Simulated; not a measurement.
# Tm2Ge6Ca2Ni2H2, PBEsol: a self-consistent calculation at fixed positions

Program: an electronic-structure code (development build), plane waves with its own PAW datasets. The cell is a stack of two films. It was generated, and needn't be a real material.

## Input

Lengths are in Å, energies in eV and positions fractional. Keys for the starting density, mixing and convergence are left out.

```yaml
crystal:
  lattice:
    - [4.022589, -0.002905, -0.033852]
    - [-1.011144, 8.961388, 0.051959]
    - [-0.060562, 0.035597, 7.518291]
  atoms:
    - { symbol: Tm, position: [0.14317, 0.659378, 0.217413] }
    - { symbol: Tm, position: [0.351049, 0.099356, 0.261319] }
    - { symbol: Ge, position: [0.510684, 0.440182, 0.352949] }
    - { symbol: Ge, position: [0.975878, 0.326456, 0.122659] }
    - { symbol: Ge, position: [0.754191, 0.906781, 0.072199] }
    - { symbol: Ge, position: [0.733088, 0.830747, 0.42002] }
    - { symbol: Ca, position: [0.729667, 0.522378, 0.933887] }
    - { symbol: Ca, position: [0.232938, 0.660517, 0.539137] }
    - { symbol: Ni, position: [0.236199, 0.040227, 0.610369] }
    - { symbol: Ni, position: [0.72023, 0.139644, 0.86824] }
    - { symbol: Ge, position: [0.740096, 0.916191, 0.701735] }
    - { symbol: Ge, position: [0.230582, 0.270613, 0.768148] }
    - { symbol: H, position: [0.236541, 0.643563, 0.858891] }
    - { symbol: H, position: [0.744887, 0.544018, 0.612742] }
kpoints:
  mp_grid: { grid: [5, 2, 3], shift: [0.5, 0.0, 0.5] }
magnetization:
  spin_polarized: false
scf:
  occupations: { method: fermi_dirac }
  lower_state_search: "off"
hamiltonian:
  pseudopotentials: { kind: paw }
  xc: pbesol
total_charge: 2
basis:
  ecutwfc: 420
```

## Result

- Free energy: -66359.2688 eV per cell, -4739.9478 eV per atom (its zero depends on the PAW datasets)
- Energy extrapolated to zero smearing: -66358.8470 eV per cell
- Valence electrons: 186
- k-points at the start of the run: 16
- Spin: not polarised

Electrons near each atom are the smooth valence density's integral over a sphere (radii in Å: Tm 1.40, Ge 1.40, Ca 1.40, Ni 1.38, H 0.66). The spheres may overlap, only waves up to 11 Å⁻¹ are summed, and the values aren't ionic charges.

| Atom | Electrons |
|---|---|
| Tm 1 | 21.03 |
| Tm 2 | 20.76 |
| Ge 3 | 12.68 |
| Ge 4 | 12.83 |
| Ge 5 | 12.70 |
| Ge 6 | 13.09 |
| Ca 7 | 8.53 |
| Ca 8 | 8.79 |
| Ni 9 | 17.51 |
| Ni 10 | 17.50 |
| Ge 11 | 13.06 |
| Ge 12 | 12.67 |
| H 13 | 0.58 |
| H 14 | 0.58 |

Long-wave Fourier components of the smooth valence density, as its integral over the cell times exp(-iG·r), in electrons:

| h k l | d, Å | Re | Im |
|---|---|---|---|
| 0 1 0 | 8.960 | 27.1 | -6.19 |
| 0 0 1 | 7.517 | -0.03 | -17.5 |
| 0 1 1 | 5.786 | 9.30 | 3.10 |
| 0 1 -1 | 5.732 | -25.1 | -39.7 |
| 0 2 0 | 4.480 | 8.03 | -17.1 |
| 1 0 0 | 3.997 | -1.32 | -4.41 |
| 0 2 1 | 3.865 | -13.6 | 1.84 |
| 0 2 -1 | 3.832 | -4.23 | -6.00 |
| 1 -1 0 | 3.813 | 3.14 | 1.54 |
| 0 0 2 | 3.759 | -31.4 | -6.02 |
| 1 0 -1 | 3.551 | 31.6 | 26.0 |
| 1 0 1 | 3.507 | -3.34 | 27.0 |
| 1 1 0 | 3.506 | -23.3 | 20.1 |
| 0 1 2 | 3.478 | 6.37 | 2.84 |

This state isn't known to be the ground state.
